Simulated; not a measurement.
# Ir2Mn6O2, r2SCAN +U: a self-consistent calculation at fixed positions

Program: an electronic-structure code (development build), plane waves with its own PAW datasets. The cell is a known structure type with other elements put in, at an estimated volume. It was generated, and needn't be a real material.

## Input

Lengths are in Å, energies in eV and positions fractional. Keys for the starting density, mixing and convergence are left out.

```yaml
crystal:
  lattice:
    - [3.88498868, 0.0, 3.88498868]
    - [0.0, 3.88498868, 0.0]
    - [3.88498868, 0.0, -3.88498868]
  atoms:
    - { symbol: Ir, position: [0.0, 0.0, 0.0], spin: 1.0 }
    - { symbol: Ir, position: [0.5, 0.0, 0.5], spin: 1.0 }
    - { symbol: Mn, position: [0.25, 0.5, 0.75], spin: 4.5 }
    - { symbol: Mn, position: [0.75, 0.5, 0.25], spin: 4.5 }
    - { symbol: Mn, position: [0.0, 0.0, 0.5], spin: 4.5 }
    - { symbol: Mn, position: [0.5, 0.0, 0.0], spin: 4.5 }
    - { symbol: Mn, position: [0.25, 0.5, 0.25], spin: 4.5 }
    - { symbol: Mn, position: [0.75, 0.5, 0.75], spin: 4.5 }
    - { symbol: O, position: [0.0, 0.5, 0.5] }
    - { symbol: O, position: [0.5, 0.5, 0.0] }
kpoints:
  mp_grid: { grid: [4, 5, 4], shift: [0.5, 0.0, 0.5] }
magnetization:
  spin_polarized: true
scf:
  occupations: { method: fermi_dirac, width: 0.0125 }
hamiltonian:
  pseudopotentials: { kind: paw }
  xc: r2scan
  hubbard:
    projectors: all-electron-ortho-atomic
    sites:
      - { species: Ir, l: d, u: 2.25, j: 0.71 }
      - { species: Mn, l: d, u: 6.08, j: 0.92 }
basis:
  ecutwfc: 500
```

## Result

- Free energy: -48447.4194 eV per cell, -4844.7419 eV per atom (its zero depends on the PAW datasets)
- Energy extrapolated to zero smearing: -48447.4194 eV per cell
- Valence electrons: 136
- k-points at the start of the run: 9
- Spin: collinear
- Total spin moment of the cell: about 8.7 μB

Electrons near each atom are the smooth valence density's integral over a sphere (radii in Å: Ir 1.40, Mn 1.40, O 0.95). The spheres may overlap, only waves up to 11 Å⁻¹ are summed, and the values aren't ionic charges. The spin moments are the program's own, from other spheres that don't overlap.

| Atom | Electrons | Spin moment, μB |
|---|---|---|
| Ir 1 | 16.32 | 0.04 |
| Ir 2 | 16.32 | 0.04 |
| Mn 3 | 14.84 | 3.80 |
| Mn 4 | 14.84 | 3.80 |
| Mn 5 | 14.83 | -3.81 |
| Mn 6 | 14.83 | -3.81 |
| Mn 7 | 14.84 | 3.80 |
| Mn 8 | 14.84 | 3.80 |
| O 9 | 6.05 | 0.02 |
| O 10 | 6.05 | 0.02 |

Long-wave Fourier components of the smooth valence density, as its integral over the cell times exp(-iG·r), in electrons:

| h k l | d, Å | Re | Im |
|---|---|---|---|
| 0 1 0 | 3.885 | -8.63 | 0.00 |
| 1 0 1 | 3.885 | -8.54 | 0.00 |
| 1 0 -1 | 3.885 | -8.54 | 0.00 |
| 0 0 2 | 2.747 | 7.11 | 0.00 |
| 1 1 1 | 2.747 | 7.10 | 0.00 |
| 1 1 -1 | 2.747 | 7.10 | 0.00 |
| 1 -1 1 | 2.747 | 7.10 | 0.00 |
| 1 -1 -1 | 2.747 | 7.10 | 0.00 |
| 2 0 0 | 2.747 | 7.11 | 0.00 |
| 0 1 2 | 2.243 | 57.0 | 0.00 |
| 0 1 -2 | 2.243 | 57.0 | 0.00 |
| 2 1 0 | 2.243 | 57.0 | 0.00 |
| 2 -1 0 | 2.243 | 57.0 | 0.00 |
| 0 2 0 | 1.942 | 60.7 | 0.00 |

This state isn't known to be the ground state.
